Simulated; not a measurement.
# Rh3SmB, r2SCAN: a self-consistent calculation at fixed positions

Program: an electronic-structure code (development build), plane waves with its own PAW datasets. The cell is strained, with displaced atoms. It was generated, and needn't be a real material.

## Input

Lengths are in Å, energies in eV and positions fractional. Keys for the starting density, mixing and convergence are left out.

```yaml
crystal:
  lattice:
    - [4.194787, 0.000399, -0.002153]
    - [0.000399, 4.195236, 0.000478]
    - [-0.002153, 0.000478, 4.191991]
  atoms:
    - { symbol: Rh, position: [0.00514, 0.502194, 0.507696] }
    - { symbol: Rh, position: [0.509572, 0.003421, 0.495981] }
    - { symbol: Rh, position: [0.500633, 0.511851, 0.000719] }
    - { symbol: Sm, position: [0.031306, 0.995975, 0.999056] }
    - { symbol: B, position: [0.507896, 0.494374, 0.493181] }
kpoints:
  mp_grid: { grid: [4, 4, 4], shift: [0.0, 0.0, 0.5] }
magnetization:
  spin_polarized: false
scf:
  occupations: { method: fermi_dirac, width: 0.0396 }
  lower_state_search: standard
hamiltonian:
  pseudopotentials: { kind: paw }
  xc: r2scan
basis:
  ecutwfc: 500
```

## Result

- Free energy: -27658.7461 eV per cell, -5531.7492 eV per atom (its zero depends on the PAW datasets)
- Valence electrons: 70
- Spin: not polarised

Electrons near each atom are the smooth valence density's integral over a sphere (radii in Å: Rh 1.40, Sm 1.40, B 1.15). The spheres may overlap, only waves up to 11 Å⁻¹ are summed, and the values aren't ionic charges.

| Atom | Electrons |
|---|---|
| Rh 1 | 16.50 |
| Rh 2 | 16.51 |
| Rh 3 | 16.52 |
| Sm 4 | 13.82 |
| B 5 | 3.40 |

Long-wave Fourier components of the smooth valence density, as its integral over the cell times exp(-iG·r), in electrons:

| h k l | d, Å | Re | Im |
|---|---|---|---|
| 0 1 0 | 4.195 | -3.97 | 1.10 |
| 1 0 0 | 4.195 | -4.20 | -1.69 |
| 0 0 1 | 4.192 | -3.98 | 0.23 |
| 1 0 -1 | 2.967 | -1.02 | -2.94 |
| 1 1 0 | 2.967 | -0.90 | -0.95 |
| 1 -1 0 | 2.966 | -1.03 | -0.66 |
| 0 1 1 | 2.966 | -0.80 | 0.53 |
| 0 1 -1 | 2.965 | -0.77 | 1.77 |
| 1 0 1 | 2.964 | -0.93 | -1.05 |
| 1 -1 -1 | 2.422 | 31.6 | -1.03 |
| 1 1 -1 | 2.422 | 31.6 | -2.67 |
| 1 1 1 | 2.421 | 31.6 | -3.16 |
| 1 -1 1 | 2.420 | 31.6 | -1.52 |
| 0 2 0 | 2.098 | 27.4 | -1.24 |

This state isn't known to be the ground state.
